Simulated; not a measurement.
# Co2O3H2, PBE with spin-orbit coupling: a self-consistent calculation at fixed positions

Program: an electronic-structure code (development build), plane waves with its own PAW datasets. The cell is a crystal's, with a point defect. It was generated, and needn't be a real material.

## Input

Lengths are in Å, energies in eV and positions fractional. Keys for the starting density, mixing and convergence are left out.

```yaml
crystal:
  lattice:
    - [1.400695, 2.434199, 0.002124]
    - [-1.40487, 2.436609, 0.009412]
    - [-0.022477, 0.02054, 8.61364]
  atoms:
    - { symbol: Co, position: [0.006404, 0.969636, 0.986954], spin: 3, spin_axis: [-0.00261, 0.00238, 0.99999] }
    - { symbol: Co, position: [0.997647, 0.947853, 0.512862], spin: 3, spin_axis: [-0.00261, 0.00238, 0.99999] }
    - { symbol: O, position: [0.298225, 0.357322, 0.100049] }
    - { symbol: O, position: [0.687981, 0.66913, 0.599733] }
    - { symbol: O, position: [0.367295, 0.30012, 0.404499] }
    - { symbol: H, position: [0.320605, 0.377175, 0.257299] }
    - { symbol: H, position: [0.681993, 0.647596, 0.753932] }
kpoints:
  mp_grid: { grid: [7, 7, 2], shift: [0.0, 0.0, 0.0] }
magnetization:
  noncollinear: true
  spin_orbit: true
scf:
  occupations: { method: gaussian, width: 0.0293 }
hamiltonian:
  pseudopotentials: { kind: paw_fr }
  xc: pbe
basis:
  ecutwfc: 420
```

## Result

- Free energy: -11982.2372 eV per cell, -1711.7482 eV per atom (its zero depends on the PAW datasets)
- Energy extrapolated to zero smearing: -11982.2372 eV per cell
- Valence electrons: 54
- k-points at the start of the run: 98
- Spin: spinor wavefunctions, with every site's spin moment under 0.01 μB

Electrons near each atom are the smooth valence density's integral over a sphere (radii in Å: Co 1.39, O 0.95, H 0.66). The spheres may overlap, only waves up to 11 Å⁻¹ are summed, and the values aren't ionic charges.

| Atom | Electrons |
|---|---|
| Co 1 | 17.13 |
| Co 2 | 19.17 |
| O 3 | 5.72 |
| O 4 | 5.93 |
| O 5 | 5.82 |
| H 6 | 0.64 |
| H 7 | 0.53 |

Long-wave Fourier components of the smooth valence density, as its integral over the cell times exp(-iG·r), in electrons:

| h k l | d, Å | Re | Im |
|---|---|---|---|
| 0 0 1 | 8.614 | -4.75 | -0.61 |
| 0 0 2 | 4.307 | 32.0 | -4.78 |
| 0 0 3 | 2.871 | 0.93 | 1.69 |
| 1 1 0 | 2.435 | 14.8 | 8.83 |
| 0 1 0 | 2.433 | 15.5 | 2.53 |
| 1 0 0 | 2.429 | 16.7 | -3.14 |
| 1 1 1 | 2.346 | 7.67 | 2.54 |
| 0 1 1 | 2.345 | -5.63 | -0.72 |
| 1 1 -1 | 2.341 | -3.34 | -2.42 |
| 1 0 -1 | 2.339 | 8.41 | -6.77 |
| 0 1 -1 | 2.337 | 7.43 | -6.00 |
| 1 0 1 | 2.337 | -3.98 | -0.87 |
| 0 0 4 | 2.153 | 12.1 | -1.77 |
| 0 1 2 | 2.124 | 21.5 | 6.57 |

This state isn't known to be the ground state.
